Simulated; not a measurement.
# F2S2Ho2, PBE: a self-consistent calculation at fixed positions

Program: an electronic-structure code (development build), plane waves with its own PAW datasets. The cell is strained, with displaced atoms. It was generated, and needn't be a real material.

## Input

Lengths are in Å, energies in eV and positions fractional. Keys for the starting density, mixing and convergence are left out.

```yaml
crystal:
  lattice:
    - [3.929055, 0.045659, -0.102454]
    - [0.045659, 3.731792, -0.037577]
    - [-0.185575, -0.068063, 6.737395]
  atoms:
    - { symbol: F, position: [0.738722, 0.301238, 0.004418] }
    - { symbol: F, position: [0.202915, 0.738524, 0.027004] }
    - { symbol: S, position: [0.24962, 0.256605, 0.633341] }
    - { symbol: S, position: [0.732534, 0.744875, 0.324927] }
    - { symbol: Ho, position: [0.266074, 0.235664, 0.224474] }
    - { symbol: Ho, position: [0.738766, 0.751126, 0.78447] }
kpoints:
  mp_grid: { grid: [5, 5, 3], shift: [0.5, 0.5, 0.0] }
magnetization:
  spin_polarized: false
scf:
  occupations: { method: fermi_dirac }
  lower_state_search: "off"
hamiltonian:
  pseudopotentials: { kind: paw }
  xc: pbe
basis:
  ecutwfc: 420
```

## Result

- Free energy: -26064.7250 eV per cell, -4344.1208 eV per atom (its zero depends on the PAW datasets)
- Energy extrapolated to zero smearing: -26064.0381 eV per cell
- Valence electrons: 68
- k-points at the start of the run: 38
- Spin: not polarised

Electrons near each atom are the smooth valence density's integral over a sphere (radii in Å: F 0.96, S 1.32, Ho 1.40). The spheres may overlap, only waves up to 11 Å⁻¹ are summed, and the values aren't ionic charges.

| Atom | Electrons |
|---|---|
| F 1 | 6.74 |
| F 2 | 6.75 |
| S 3 | 5.34 |
| S 4 | 5.36 |
| Ho 5 | 18.95 |
| Ho 6 | 18.83 |

Long-wave Fourier components of the smooth valence density, as its integral over the cell times exp(-iG·r), in electrons:

| h k l | d, Å | Re | Im |
|---|---|---|---|
| 0 0 1 | 6.729 | 14.4 | -2.30 |
| 1 0 0 | 3.924 | -1.80 | 0.24 |
| 0 1 0 | 3.731 | -1.11 | 0.33 |
| 1 0 -1 | 3.471 | 25.3 | 1.35 |
| 0 0 2 | 3.365 | -18.1 | -1.31 |
| 1 0 1 | 3.314 | -22.9 | 2.29 |
| 0 1 -1 | 3.290 | 20.4 | 2.74 |
| 0 1 1 | 3.236 | -24.0 | 0.58 |
| 1 1 0 | 2.735 | -19.8 | -0.30 |
| 1 -1 0 | 2.673 | 19.1 | -4.23 |
| 1 0 -2 | 2.624 | 17.1 | 0.59 |
| 1 1 -1 | 2.580 | 6.28 | 0.98 |
| 0 1 -2 | 2.523 | 7.65 | -0.40 |
| 1 -1 -1 | 2.504 | -3.62 | -3.99 |

This state isn't known to be the ground state.
